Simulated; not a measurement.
# Re2Ga2Si2Nb2F6, a composed functional: a self-consistent calculation at fixed positions

Program: an electronic-structure code (development build), plane waves with its own PAW datasets. The cell is a stack of two films. It was generated, and needn't be a real material.

## Input

Lengths are in Å, energies in eV and positions fractional. Keys for the starting density, mixing and convergence are left out.

```yaml
crystal:
  lattice:
    - [6.817858, 0.008384, 0.085688]
    - [-0.004384, -3.519058, -0.040883]
    - [0.115919, 0.105775, 9.319558]
  atoms:
    - { symbol: Re, position: [0.154274, 0.136848, 0.109555] }
    - { symbol: Re, position: [0.735758, 0.723633, 0.270535] }
    - { symbol: Ga, position: [0.351077, 0.670085, 0.277442] }
    - { symbol: Ga, position: [0.5006, 0.136236, 0.075774] }
    - { symbol: Si, position: [0.840933, 0.165426, 0.121532] }
    - { symbol: Si, position: [0.041163, 0.647251, 0.264588] }
    - { symbol: Nb, position: [0.498056, 0.996336, 0.58758] }
    - { symbol: Nb, position: [0.973988, 0.016873, 0.878167] }
    - { symbol: F, position: [0.742166, 0.056202, 0.464736] }
    - { symbol: F, position: [0.223906, 0.032508, 0.73911] }
    - { symbol: F, position: [0.256185, 0.009385, 0.471253] }
    - { symbol: F, position: [0.726491, 0.067147, 0.744294] }
    - { symbol: F, position: [0.473845, 0.482877, 0.605012] }
    - { symbol: F, position: [0.979026, 0.542101, 0.866192] }
kpoints:
  mp_grid: { grid: [3, 5, 2], shift: [0.0, 0.0, 0.0] }
magnetization:
  spin_polarized: false
scf:
  occupations: { method: fermi_dirac }
  lower_state_search: "off"
hamiltonian:
  pseudopotentials: { kind: paw }
  xc: { exchange: b88, correlation: lda }
basis:
  ecutwfc: 420
```

## Result

- Free energy: -45078.1959 eV per cell, -3219.8711 eV per atom (its zero depends on the PAW datasets)
- Energy extrapolated to zero smearing: -45078.0280 eV per cell
- Valence electrons: 132
- k-points at the start of the run: 16
- Spin: not polarised

Electrons near each atom are the smooth valence density's integral over a sphere (radii in Å: Re 1.40, Ga 1.40, Si 1.40, Nb 1.40, F 0.96). The spheres may overlap, only waves up to 11 Å⁻¹ are summed, and the values aren't ionic charges.

| Atom | Electrons |
|---|---|
| Re 1 | 14.31 |
| Re 2 | 14.15 |
| Ga 3 | 12.43 |
| Ga 4 | 12.21 |
| Si 5 | 4.71 |
| Si 6 | 4.56 |
| Nb 7 | 12.46 |
| Nb 8 | 12.68 |
| F 9 | 6.76 |
| F 10 | 6.73 |
| F 11 | 6.75 |
| F 12 | 6.75 |
| F 13 | 7.06 |
| F 14 | 7.10 |

Long-wave Fourier components of the smooth valence density, as its integral over the cell times exp(-iG·r), in electrons:

| h k l | d, Å | Re | Im |
|---|---|---|---|
| 0 0 1 | 9.316 | 3.75 | -12.1 |
| 1 0 0 | 6.816 | -8.37 | -4.07 |
| 1 0 1 | 5.567 | 20.2 | 4.44 |
| 1 0 -1 | 5.437 | 26.3 | -10.6 |
| 0 0 2 | 4.658 | -10.5 | -10.9 |
| 1 0 2 | 3.891 | -16.4 | 22.6 |
| 1 0 -2 | 3.802 | 4.45 | -30.2 |
| 0 1 0 | 3.518 | 33.2 | -2.61 |
| 2 0 0 | 3.408 | -1.82 | 1.74 |
| 0 1 -1 | 3.317 | -12.3 | -22.2 |
| 0 1 1 | 3.267 | 12.8 | -2.25 |
| 2 0 1 | 3.227 | 18.5 | 9.97 |
| 2 0 -1 | 3.175 | 14.8 | -20.8 |
| 1 -1 0 | 3.129 | 2.90 | -0.61 |

This state isn't known to be the ground state.
